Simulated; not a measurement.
# CaPd5, PBEsol: a self-consistent calculation at fixed positions

Program: an electronic-structure code (development build), plane waves with its own PAW datasets. The cell matches entry 1527060 of the Crystallography Open Database, at 1.003 times its volume per atom.

## Input

Lengths are in Å, energies in eV and positions fractional. Keys for the starting density, mixing and convergence are left out.

```yaml
crystal:
  lattice:
    - [2.575921, 4.461624, 0.0]
    - [-2.575921, 4.461624, 0.0]
    - [0.0, 0.0, 4.227974]
  atoms:
    - { symbol: Ca, position: [0.0, 0.0, 0.0] }
    - { symbol: Pd, position: [0.5, 0.5, 0.5] }
    - { symbol: Pd, position: [0.5, 0.0, 0.5] }
    - { symbol: Pd, position: [0.0, 0.5, 0.5] }
    - { symbol: Pd, position: [0.3333, 0.3334, 0.0] }
    - { symbol: Pd, position: [0.6666, 0.6667, 0.0] }
kpoints:
  mp_grid: { grid: [4, 4, 4], shift: [0.0, 0.0, 0.0] }
magnetization:
  spin_polarized: false
scf:
  occupations: { method: cold, width: 0.0443 }
  lower_state_search: "off"
hamiltonian:
  pseudopotentials: { kind: paw }
  xc: pbesol
basis:
  ecutwfc: 420
```

## Result

- Free energy: -36328.6610 eV per cell, -6054.7768 eV per atom (its zero depends on the PAW datasets)
- Energy extrapolated to zero smearing: -36328.6599 eV per cell
- Valence electrons: 100
- k-points at the start of the run: 21
- Spin: not polarised

Electrons near each atom are the smooth valence density's integral over a sphere (radii in Å: Ca 1.40, Pd 1.40). The spheres may overlap, only waves up to 11 Å⁻¹ are summed, and the values aren't ionic charges.

| Atom | Electrons |
|---|---|
| Ca 1 | 8.51 |
| Pd 2 | 17.62 |
| Pd 3 | 17.62 |
| Pd 4 | 17.62 |
| Pd 5 | 17.56 |
| Pd 6 | 17.56 |

Long-wave Fourier components of the smooth valence density, as its integral over the cell times exp(-iG·r), in electrons:

| h k l | d, Å | Re | Im |
|---|---|---|---|
| 0 1 0 | 4.462 | -21.9 | 0.00 |
| 1 0 0 | 4.462 | -21.9 | 0.00 |
| 1 1 0 | 4.462 | -21.9 | 0.00 |
| 0 0 1 | 4.228 | -7.11 | 0.00 |
| 0 1 1 | 3.069 | 5.68 | 0.00 |
| 0 1 -1 | 3.069 | 5.68 | 0.00 |
| 1 0 1 | 3.069 | 5.68 | 0.00 |
| 1 0 -1 | 3.069 | 5.68 | 0.00 |
| 1 1 1 | 3.069 | 5.68 | 0.00 |
| 1 1 -1 | 3.069 | 5.68 | 0.00 |
| 1 -1 0 | 2.576 | 14.8 | 0.01 |
| 1 2 0 | 2.576 | 14.8 | -0.01 |
| 2 1 0 | 2.576 | 14.8 | 0.01 |
| 0 2 0 | 2.231 | 21.3 | 0.01 |

This state isn't known to be the ground state.
